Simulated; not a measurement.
# Ce2AuO2, PBE: a self-consistent calculation at fixed positions

Program: an electronic-structure code (development build), plane waves with its own PAW datasets. The cell is a known structure type with other elements put in, then strained and with its atoms displaced. It was generated, and needn't be a real material.

## Input

Lengths are in Å, energies in eV and positions fractional. Keys for the starting density, mixing and convergence are left out.

```yaml
crystal:
  lattice:
    - [-0.064499, 3.776971, 0.046108]
    - [3.874809, -0.064499, 0.016254]
    - [1.877483, 1.777735, -6.432181]
  atoms:
    - { symbol: Ce, position: [0.332249, 0.348731, 0.299012] }
    - { symbol: Ce, position: [0.638759, 0.655273, 0.701839] }
    - { symbol: Au, position: [0.989022, 0.006824, 0.008892] }
    - { symbol: O, position: [0.272138, 0.753897, 0.500916] }
    - { symbol: O, position: [0.750713, 0.263538, 0.506491] }
kpoints:
  mp_grid: { grid: [5, 5, 3], shift: [0.5, 0.5, 0.0] }
magnetization:
  spin_polarized: false
scf:
  occupations: { method: fermi_dirac }
  lower_state_search: "off"
hamiltonian:
  pseudopotentials: { kind: paw }
  xc: pbe
basis:
  ecutwfc: 420
```

## Result

- Free energy: -27442.5646 eV per cell, -5488.5129 eV per atom (its zero depends on the PAW datasets)
- Energy extrapolated to zero smearing: -27442.3582 eV per cell
- Valence electrons: 55
- k-points at the start of the run: 38
- Spin: not polarised

Electrons near each atom are the smooth valence density's integral over a sphere (radii in Å: Ce 1.40, Au 1.40, O 0.95). The spheres may overlap, only waves up to 11 Å⁻¹ are summed, and the values aren't ionic charges.

| Atom | Electrons |
|---|---|
| Ce 1 | 9.41 |
| Ce 2 | 9.46 |
| Au 3 | 17.82 |
| O 4 | 5.74 |
| O 5 | 5.73 |

Long-wave Fourier components of the smooth valence density, as its integral over the cell times exp(-iG·r), in electrons:

| h k l | d, Å | Re | Im |
|---|---|---|---|
| 0 0 1 | 6.462 | -0.02 | -0.68 |
| 0 1 0 | 3.719 | 6.37 | -0.49 |
| 0 1 1 | 3.701 | 6.61 | -1.29 |
| 1 0 0 | 3.647 | 6.02 | 0.36 |
| 1 0 1 | 3.599 | 6.74 | -0.53 |
| 0 0 2 | 3.231 | 13.4 | -1.80 |
| 0 1 -1 | 2.893 | 19.7 | 0.06 |
| 1 0 -1 | 2.874 | 20.1 | 2.13 |
| 0 1 2 | 2.867 | 18.5 | -1.82 |
| 1 0 2 | 2.805 | 18.4 | 0.21 |
| 1 -1 0 | 2.750 | 9.96 | 2.15 |
| 1 1 1 | 2.659 | 9.42 | 1.48 |
| 1 -1 -1 | 2.541 | 15.6 | 1.47 |
| 1 -1 1 | 2.520 | 15.6 | 0.01 |

This state isn't known to be the ground state.
